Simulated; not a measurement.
# LaCuGa3, PBE: a self-consistent calculation at fixed positions

Program: an electronic-structure code (development build), plane waves with its own PAW datasets. The cell is strained, with displaced atoms. It was generated, and needn't be a real material.

## Input

Lengths are in Å, energies in eV and positions fractional. Keys for the starting density, mixing and convergence are left out.

```yaml
crystal:
  lattice:
    - [0.047568, 4.336993, 0.005374]
    - [4.31686, 0.047568, -0.043002]
    - [2.234656, 2.185726, -5.294082]
  atoms:
    - { symbol: La, position: [0.139276, 0.160012, 0.713154] }
    - { symbol: Cu, position: [0.526653, 0.519302, 0.951547] }
    - { symbol: Ga, position: [0.904855, 0.362952, 0.238288] }
    - { symbol: Ga, position: [0.401332, 0.901023, 0.213515] }
    - { symbol: Ga, position: [0.723214, 0.745915, 0.499506] }
kpoints:
  mp_grid: { grid: [5, 5, 4], shift: [0.0, 0.0, 0.5] }
magnetization:
  spin_polarized: false
scf:
  occupations: { method: methfessel_paxton, width: 0.0505 }
  lower_state_search: "off"
hamiltonian:
  pseudopotentials: { kind: paw }
  xc: pbe
basis:
  ecutwfc: 420
```

## Result

- Free energy: -24226.8456 eV per cell, -4845.3691 eV per atom (its zero depends on the PAW datasets)
- Energy extrapolated to zero smearing: -24226.8458 eV per cell
- Valence electrons: 69
- k-points at the start of the run: 50
- Spin: not polarised

Electrons near each atom are the smooth valence density's integral over a sphere (radii in Å: La 1.40, Cu 1.40, Ga 1.40). The spheres may overlap, only waves up to 11 Å⁻¹ are summed, and the values aren't ionic charges.

| Atom | Electrons |
|---|---|
| La 1 | 8.18 |
| Cu 2 | 18.64 |
| Ga 3 | 12.09 |
| Ga 4 | 12.08 |
| Ga 5 | 12.29 |

Long-wave Fourier components of the smooth valence density, as its integral over the cell times exp(-iG·r), in electrons:

| h k l | d, Å | Re | Im |
|---|---|---|---|
| 0 0 1 | 5.274 | 6.82 | -9.75 |
| 0 1 1 | 4.022 | -12.1 | -9.81 |
| 1 0 0 | 4.015 | -13.8 | 8.24 |
| 1 0 1 | 4.007 | -12.1 | -9.01 |
| 0 1 0 | 3.966 | -11.6 | 5.54 |
| 1 1 1 | 3.093 | 9.48 | 3.01 |
| 1 -1 0 | 3.026 | 9.59 | 3.55 |
| 0 1 2 | 2.753 | -14.9 | 3.53 |
| 1 0 -1 | 2.735 | -15.0 | -4.18 |
| 1 0 2 | 2.727 | -19.3 | 5.60 |
| 0 1 -1 | 2.700 | -12.7 | -2.04 |
| 1 1 2 | 2.683 | 2.81 | 22.7 |
| 1 1 0 | 2.654 | 0.17 | -24.9 |
| 1 -1 -1 | 2.643 | -0.60 | -25.1 |

This state isn't known to be the ground state.
